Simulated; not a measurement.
# Zn3Ca6N6, r2SCAN: a self-consistent calculation at fixed positions

Program: an electronic-structure code (development build), plane waves with its own PAW datasets. The cell is a slab in vacuum. It was generated, and needn't be a real material.

## Input

Lengths are in Å, energies in eV and positions fractional. Keys for the starting density, mixing and convergence are left out.

```yaml
crystal:
  lattice:
    - [6.739344, 0.0, 0.0]
    - [-1.10567, -3.367987, 0.0]
    - [0.0, 0.0, 26.15108097]
  atoms:
    - { symbol: Zn, position: [0.056653, 0.107318, 0.3688463] }
    - { symbol: Zn, position: [0.234889, 0.19196, 0.49746013] }
    - { symbol: Zn, position: [0.420134, 0.309478, 0.62441556] }
    - { symbol: Ca, position: [0.708365, 0.300739, 0.32503437] }
    - { symbol: Ca, position: [0.864159, 0.477711, 0.45306756] }
    - { symbol: Ca, position: [0.051222, 0.610163, 0.58048578] }
    - { symbol: Ca, position: [0.500752, 0.795529, 0.41970152] }
    - { symbol: Ca, position: [0.610996, 0.866658, 0.54783929] }
    - { symbol: Ca, position: [0.821749, 0.047641, 0.67496564] }
    - { symbol: "N", position: [0.351299, 0.192023, 0.35852448] }
    - { symbol: "N", position: [0.50779, 0.257997, 0.48299194] }
    - { symbol: "N", position: [0.691118, 0.38442, 0.61729502] }
    - { symbol: "N", position: [0.813066, 0.94146, 0.39159708] }
    - { symbol: "N", position: [0.966881, 0.030294, 0.52297671] }
    - { symbol: "N", position: [0.11228, 0.183249, 0.65096541] }
kpoints:
  mp_grid: { grid: [3, 5, 1], shift: [0.0, 0.0, 0.0] }
magnetization:
  spin_polarized: false
scf:
  occupations: { method: methfessel_paxton, width: 0.1036 }
  lower_state_search: "off"
hamiltonian:
  pseudopotentials: { kind: paw }
  xc: r2scan
efield:
  axis: 3
  dipole_correction: true
  amplitude: -0.025
basis:
  ecutwfc: 500
```

## Result

- Free energy: -23221.3728 eV per cell, -1548.0915 eV per atom (its zero depends on the PAW datasets)
- Energy extrapolated to zero smearing: -23221.3706 eV per cell
- Valence electrons: 126
- k-points at the start of the run: 8
- Spin: not polarised

Electrons near each atom are the smooth valence density's integral over a sphere (radii in Å: Zn 1.40, Ca 1.40, N 1.02). The spheres may overlap, only waves up to 11 Å⁻¹ are summed, and the values aren't ionic charges.

| Atom | Electrons |
|---|---|
| Zn 1 | 12.23 |
| Zn 2 | 12.06 |
| Zn 3 | 11.79 |
| Ca 4 | 8.47 |
| Ca 5 | 8.64 |
| Ca 6 | 8.64 |
| Ca 7 | 8.78 |
| Ca 8 | 8.61 |
| Ca 9 | 8.88 |
| N 10 | 4.62 |
| N 11 | 4.88 |
| N 12 | 4.88 |
| N 13 | 5.09 |
| N 14 | 4.86 |
| N 15 | 4.71 |

Long-wave Fourier components of the smooth valence density, as the integral over the cell of the density times exp(-iG·r), in electrons:

| h k l | d, Å | Re | Im |
|---|---|---|---|
| 0 0 1 | 26.151 | -97.3 | 0.12 |
| 0 0 2 | 13.075 | 34.3 | -0.15 |
| 0 0 3 | 8.717 | 16.4 | -0.08 |
| 0 0 4 | 6.538 | -26.5 | 0.32 |
| 1 0 0 | 6.403 | 2.67 | 7.74 |
| 1 0 1 | 6.219 | 0.94 | -3.06 |
| 1 0 -1 | 6.219 | -2.88 | -2.29 |
| 1 0 2 | 5.751 | -5.12 | -3.77 |
| 1 0 -2 | 5.751 | 0.71 | -8.84 |
| 0 0 5 | 5.230 | 5.45 | -0.21 |
| 1 0 3 | 5.160 | 6.23 | 4.60 |
| 1 0 -3 | 5.160 | 0.21 | 12.5 |
| 1 0 4 | 4.575 | -3.25 | -2.47 |
| 1 0 -4 | 4.575 | 1.93 | -3.06 |

This state isn't known to be the ground state.
